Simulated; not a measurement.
# Lu, PBE: a self-consistent calculation at fixed positions

Program: an electronic-structure code (development build), plane waves with its own PAW datasets. The cell is a known structure type with other elements put in, then strained and with its atoms displaced. It was generated, and needn't be a real material.

## Input

Lengths are in Å, energies in eV and positions fractional. Keys for the starting density, mixing and convergence are left out.

```yaml
crystal:
  lattice:
    - [0.006764, 2.338477, 2.279337]
    - [2.349243, -0.008214, 2.294314]
    - [2.343735, 2.347946, -0.002705]
  atoms:
    - { symbol: Lu, position: [0.00485, 0.998654, 0.008273] }
kpoints:
  mp_grid: { grid: [7, 7, 7], shift: [0.0, 0.5, 0.5] }
magnetization:
  spin_polarized: false
scf:
  occupations: { method: gaussian, width: 0.11 }
  lower_state_search: "off"
hamiltonian:
  pseudopotentials: { kind: paw }
  xc: pbe
basis:
  ecutwfc: 420
```

## Result

- Free energy: -14732.3020 eV per cell, -14732.3020 eV per atom (its zero depends on the PAW datasets)
- Energy extrapolated to zero smearing: -14732.2974 eV per cell
- Valence electrons: 25
- k-points at the start of the run: 172
- Spin: not polarised

Electrons near each atom are the smooth valence density's integral over a sphere (radii in Å: Lu 1.40). The spheres may overlap, only waves up to 11 Å⁻¹ are summed, and the values aren't ionic charges.

| Atom | Electrons |
|---|---|
| Lu 1 | 23.01 |

Long-wave Fourier components of the smooth valence density, as its integral over the cell times exp(-iG·r), in electrons:

| h k l | d, Å | Re | Im |
|---|---|---|---|
| 0 1 0 | 2.697 | 16.0 | 0.14 |
| 0 0 1 | 2.688 | 16.0 | -0.83 |
| 1 1 1 | 2.684 | 15.9 | -1.18 |
| 1 0 0 | 2.673 | 15.9 | -0.49 |
| 1 0 1 | 2.347 | 14.5 | -1.20 |
| 0 1 1 | 2.343 | 14.5 | -0.63 |
| 1 1 0 | 2.288 | 14.2 | -0.31 |
| 1 1 2 | 1.659 | 9.97 | -1.26 |
| 1 -1 0 | 1.658 | 10.0 | -0.39 |
| 0 1 -1 | 1.645 | 9.90 | 0.60 |
| 1 2 1 | 1.641 | 9.86 | -0.65 |
| 1 0 -1 | 1.633 | 9.80 | 0.21 |
| 2 1 1 | 1.632 | 9.75 | -1.02 |
| 1 -1 1 | 1.415 | 7.66 | -0.70 |

This state isn't known to be the ground state.
